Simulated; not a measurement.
# HoBTi3, r2SCAN: a self-consistent calculation at fixed positions

Program: an electronic-structure code (development build), plane waves with its own PAW datasets. The cell is a known structure type with other elements put in, then strained and with its atoms displaced. It was generated, and needn't be a real material.

## Input

Lengths are in Å, energies in eV and positions fractional. Keys for the starting density, mixing and convergence are left out.

```yaml
crystal:
  lattice:
    - [4.144607, -0.064566, 0.045096]
    - [-0.064566, 4.152109, -0.072777]
    - [0.045096, -0.072777, 4.019193]
  atoms:
    - { symbol: Ho, position: [0.013591, 0.013906, 0.990114] }
    - { symbol: B, position: [0.526581, 0.51063, 0.492871] }
    - { symbol: Ti, position: [0.982169, 0.479041, 0.514799] }
    - { symbol: Ti, position: [0.521413, 0.984376, 0.491741] }
    - { symbol: Ti, position: [0.503112, 0.501792, 0.997962] }
kpoints:
  mp_grid: { grid: [4, 4, 5], shift: [0.0, 0.0, 0.5] }
magnetization:
  spin_polarized: false
scf:
  occupations: { method: gaussian, width: 0.1582 }
  lower_state_search: standard
hamiltonian:
  pseudopotentials: { kind: paw }
  xc: r2scan
basis:
  ecutwfc: 500
```

## Result

- Free energy: -18994.9771 eV per cell, -3798.9954 eV per atom (its zero depends on the PAW datasets)
- Energy extrapolated to zero smearing: -18994.8895 eV per cell
- Valence electrons: 60
- k-points at the start of the run: 42
- Spin: not polarised

Electrons near each atom are the smooth valence density's integral over a sphere (radii in Å: Ho 1.40, B 1.15, Ti 1.40). The spheres may overlap, only waves up to 11 Å⁻¹ are summed, and the values aren't ionic charges.

| Atom | Electrons |
|---|---|
| Ho 1 | 19.42 |
| B 2 | 3.68 |
| Ti 3 | 11.52 |
| Ti 4 | 11.47 |
| Ti 5 | 11.55 |

Long-wave Fourier components of the smooth valence density, as its integral over the cell times exp(-iG·r), in electrons:

| h k l | d, Å | Re | Im |
|---|---|---|---|
| 0 1 0 | 4.149 | 5.06 | -1.47 |
| 1 0 0 | 4.142 | 5.09 | 1.44 |
| 0 0 1 | 4.017 | 5.07 | 1.39 |
| 1 -1 0 | 2.977 | 7.93 | 1.61 |
| 0 1 -1 | 2.938 | 7.34 | -0.75 |
| 1 0 1 | 2.915 | 7.58 | -1.20 |
| 1 1 0 | 2.888 | 7.58 | -4.33 |
| 1 0 -1 | 2.853 | 7.36 | -4.74 |
| 0 1 1 | 2.836 | 7.56 | -1.15 |
| 1 -1 1 | 2.439 | 28.4 | -0.95 |
| 1 1 -1 | 2.355 | 26.9 | -1.14 |
| 1 -1 -1 | 2.347 | 27.2 | -1.85 |
| 1 1 1 | 2.334 | 27.2 | -0.17 |
| 0 2 0 | 2.074 | 25.1 | 0.33 |

This state isn't known to be the ground state.
